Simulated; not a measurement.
# As2Rh2La2, PBE: a self-consistent calculation at fixed positions

Program: an electronic-structure code (development build), plane waves with its own PAW datasets. The cell matches entry 1532308 of the Crystallography Open Database, at 1.019 times its volume per atom.

## Input

Lengths are in Å, energies in eV and positions fractional. Keys for the starting density, mixing and convergence are left out.

```yaml
crystal:
  lattice:
    - [0.0, 4.21337, 0.0]
    - [4.21337, 0.0, 0.0]
    - [2.106685, 2.106685, -7.522077]
  atoms:
    - { symbol: As, position: [0.0, 0.0, 0.0] }
    - { symbol: As, position: [0.75, 0.25, 0.5] }
    - { symbol: Rh, position: [0.16511, 0.16511, 0.66978] }
    - { symbol: Rh, position: [0.91511, 0.41511, 0.16978] }
    - { symbol: La, position: [0.5808, 0.5808, 0.8384] }
    - { symbol: La, position: [0.3308, 0.8308, 0.3384] }
kpoints:
  mp_grid: { grid: [5, 5, 3], shift: [0.5, 0.5, 0.0] }
magnetization:
  spin_polarized: false
scf:
  occupations: { method: fermi_dirac }
  lower_state_search: "off"
hamiltonian:
  pseudopotentials: { kind: paw }
  xc: pbe
basis:
  ecutwfc: 420
```

## Result

- Free energy: -35025.1637 eV per cell, -5837.5273 eV per atom (its zero depends on the PAW datasets)
- Energy extrapolated to zero smearing: -35025.1096 eV per cell
- Valence electrons: 86
- k-points at the start of the run: 24
- Spin: not polarised

Electrons near each atom are the smooth valence density's integral over a sphere (radii in Å: As 1.40, Rh 1.40, La 1.40). The spheres may overlap, only waves up to 11 Å⁻¹ are summed, and the values aren't ionic charges.

| Atom | Electrons |
|---|---|
| As 1 | 14.35 |
| As 2 | 14.35 |
| Rh 3 | 16.40 |
| Rh 4 | 16.40 |
| La 5 | 8.20 |
| La 6 | 8.20 |

Long-wave Fourier components of the smooth valence density, as its integral over the cell times exp(-iG·r), in electrons:

| h k l | d, Å | Re | Im |
|---|---|---|---|
| 0 1 0 | 4.057 | 4.90 | -21.6 |
| 0 1 1 | 4.057 | 4.90 | 21.6 |
| 1 0 0 | 4.057 | 21.6 | 4.90 |
| 1 0 1 | 4.057 | 21.6 | -4.90 |
| 0 0 2 | 3.761 | 4.56 | -11.4 |
| 0 1 2 | 3.226 | -5.21 | -3.06 |
| 0 1 -1 | 3.226 | -5.21 | 3.06 |
| 1 0 2 | 3.226 | 3.06 | -5.21 |
| 1 0 -1 | 3.226 | 3.06 | 5.21 |
| 1 1 0 | 2.770 | 13.0 | -23.3 |
| 1 1 2 | 2.770 | 13.0 | 23.3 |
| 1 -1 1 | 2.770 | 13.0 | 23.3 |
| 1 -1 -1 | 2.770 | 13.0 | -23.3 |
| 0 1 3 | 2.449 | 24.1 | 5.54 |

This state isn't known to be the ground state.
